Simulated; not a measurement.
# Fe3O8ClPb4, a composed functional: a self-consistent calculation at fixed positions

Program: an electronic-structure code (development build), plane waves with its own PAW datasets. The cell matches entry 1527916 of the Crystallography Open Database, at 0.975 times its volume per atom.

## Input

Lengths are in Å, energies in eV and positions fractional. Keys for the starting density, mixing and convergence are left out.

```yaml
crystal:
  lattice:
    - [3.877005, 0.0, 0.0]
    - [0.0, 3.877005, 0.0]
    - [0.0, 0.0, 15.159459]
  atoms:
    - { symbol: Fe, position: [0.0, 0.0, 0.5] }
    - { symbol: O, position: [0.0, 0.5, 0.5] }
    - { symbol: O, position: [0.5, 0.0, 0.5] }
    - { symbol: Cl, position: [0.0, 0.0, 0.0] }
    - { symbol: Pb, position: [0.5, 0.5, 0.1201] }
    - { symbol: Pb, position: [0.5, 0.5, 0.8799] }
    - { symbol: Pb, position: [0.5, 0.5, 0.3802] }
    - { symbol: Pb, position: [0.5, 0.5, 0.6198] }
    - { symbol: Fe, position: [0.0, 0.0, 0.244] }
    - { symbol: Fe, position: [0.0, 0.0, 0.756] }
    - { symbol: O, position: [0.0, 0.0, 0.37] }
    - { symbol: O, position: [0.0, 0.0, 0.63] }
    - { symbol: O, position: [0.0, 0.5, 0.212] }
    - { symbol: O, position: [0.5, 0.0, 0.212] }
    - { symbol: O, position: [0.0, 0.5, 0.788] }
    - { symbol: O, position: [0.5, 0.0, 0.788] }
kpoints:
  mp_grid: { grid: [5, 5, 2], shift: [0.0, 0.0, 0.0] }
magnetization:
  spin_polarized: false
scf:
  occupations: { method: fermi_dirac }
  lower_state_search: "off"
hamiltonian:
  pseudopotentials: { kind: paw }
  xc:
    exchange: { pbe: { weight: 1.0, kappa: 0.966, mu: 0.1281 } }
    correlation: lyp
basis:
  ecutwfc: 420
```

## Result

- Free energy: -65819.2082 eV per cell, -4113.7005 eV per atom (its zero depends on the PAW datasets)
- Energy extrapolated to zero smearing: -65818.9041 eV per cell
- Valence electrons: 159
- k-points at the start of the run: 12
- Spin: not polarised

Electrons near each atom are the smooth valence density's integral over a sphere (radii in Å: Fe 1.40, O 0.95, Cl 1.28, Pb 1.40). The spheres may overlap, only waves up to 11 Å⁻¹ are summed, and the values aren't ionic charges.

| Atom | Electrons |
|---|---|
| Fe 1 | 16.60 |
| O 2 | 5.64 |
| O 3 | 5.64 |
| Cl 4 | 6.18 |
| Pb 5 | 11.93 |
| Pb 6 | 11.93 |
| Pb 7 | 11.78 |
| Pb 8 | 11.78 |
| Fe 9 | 16.12 |
| Fe 10 | 16.12 |
| O 11 | 5.60 |
| O 12 | 5.60 |
| O 13 | 5.62 |
| O 14 | 5.62 |
| O 15 | 5.62 |
| O 16 | 5.62 |

Long-wave Fourier components of the smooth valence density, as its integral over the cell times exp(-iG·r), in electrons:

| h k l | d, Å | Re | Im |
|---|---|---|---|
| 0 0 1 | 15.159 | -22.1 | 0.00 |
| 0 0 2 | 7.580 | -15.1 | 0.00 |
| 0 0 3 | 5.053 | -28.3 | 0.00 |
| 0 1 0 | 3.877 | 16.0 | 0.00 |
| 1 0 0 | 3.877 | 16.0 | 0.00 |
| 0 0 4 | 3.790 | 18.0 | 0.00 |
| 0 1 1 | 3.756 | -14.0 | 0.00 |
| 0 1 -1 | 3.756 | -14.0 | 0.00 |
| 1 0 1 | 3.756 | -14.0 | 0.00 |
| 1 0 -1 | 3.756 | -14.0 | 0.00 |
| 0 1 2 | 3.452 | -10.7 | 0.00 |
| 0 1 -2 | 3.452 | -10.7 | 0.00 |
| 1 0 2 | 3.452 | -10.7 | 0.00 |
| 1 0 -2 | 3.452 | -10.7 | 0.00 |

This state isn't known to be the ground state.
